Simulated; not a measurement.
# Se4Y4F4, PBE: a self-consistent calculation at fixed positions

Program: an electronic-structure code (development build), plane waves with its own PAW datasets. The cell is strained, with displaced atoms. It was generated, and needn't be a real material.

## Input

Lengths are in Å, energies in eV and positions fractional. Keys for the starting density, mixing and convergence are left out.

```yaml
crystal:
  lattice:
    - [9.879934, -0.092294, 0.023769]
    - [-0.058792, 6.326636, 0.007506]
    - [0.009784, 0.00485, 4.017358]
  atoms:
    - { symbol: Se, position: [0.424643, 0.23866, 0.253783] }
    - { symbol: Se, position: [0.575372, 0.738714, 0.746809] }
    - { symbol: Se, position: [0.921842, 0.280603, 0.255211] }
    - { symbol: Se, position: [0.069572, 0.735426, 0.742556] }
    - { symbol: "Y", position: [0.164526, 0.050122, 0.272617] }
    - { symbol: "Y", position: [0.82639, 0.9686, 0.734427] }
    - { symbol: "Y", position: [0.649709, 0.486016, 0.258705] }
    - { symbol: "Y", position: [0.346842, 0.502344, 0.751741] }
    - { symbol: F, position: [0.474589, 0.086406, 0.760924] }
    - { symbol: F, position: [0.523582, 0.910114, 0.232811] }
    - { symbol: F, position: [0.960816, 0.400206, 0.771713] }
    - { symbol: F, position: [0.04185, 0.599283, 0.25314] }
kpoints:
  mp_grid: { grid: [2, 3, 5], shift: [0.0, 0.0, 0.0] }
magnetization:
  spin_polarized: false
scf:
  occupations: { method: fermi_dirac }
  lower_state_search: "off"
hamiltonian:
  pseudopotentials: { kind: paw }
  xc: pbe
basis:
  ecutwfc: 420
```

## Result

- Free energy: -40505.5317 eV per cell, -3375.4610 eV per atom (its zero depends on the PAW datasets)
- Energy extrapolated to zero smearing: -40505.4549 eV per cell
- Valence electrons: 136
- k-points at the start of the run: 16
- Spin: not polarised

Electrons near each atom are the smooth valence density's integral over a sphere (radii in Å: Se 1.40, Y 1.40, F 0.96). The spheres may overlap, only waves up to 11 Å⁻¹ are summed, and the values aren't ionic charges.

| Atom | Electrons |
|---|---|
| Se 1 | 15.21 |
| Se 2 | 15.23 |
| Se 3 | 15.10 |
| Se 4 | 15.05 |
| Y 5 | 8.82 |
| Y 6 | 8.80 |
| Y 7 | 8.97 |
| Y 8 | 8.94 |
| F 9 | 6.67 |
| F 10 | 6.67 |
| F 11 | 6.69 |
| F 12 | 6.69 |

Long-wave Fourier components of the smooth valence density, as its integral over the cell times exp(-iG·r), in electrons:

| h k l | d, Å | Re | Im |
|---|---|---|---|
| 1 0 0 | 9.879 | -2.11 | 0.71 |
| 0 1 0 | 6.326 | -4.11 | -1.36 |
| 1 -1 0 | 5.373 | -4.66 | -1.23 |
| 1 1 0 | 5.283 | -9.74 | -0.91 |
| 2 0 0 | 4.939 | 42.8 | 0.24 |
| 0 0 1 | 4.017 | -1.75 | 0.00 |
| 2 -1 0 | 3.929 | -45.7 | -1.22 |
| 2 1 0 | 3.858 | 39.1 | 2.17 |
| 1 0 1 | 3.728 | -3.38 | 0.28 |
| 1 0 -1 | 3.715 | 0.67 | 0.16 |
| 0 1 1 | 3.395 | -38.2 | -0.50 |
| 0 1 -1 | 3.388 | 36.8 | -0.17 |
| 3 0 0 | 3.293 | -1.90 | -0.69 |
| 1 -1 1 | 3.218 | -17.8 | 3.59 |

This state isn't known to be the ground state.
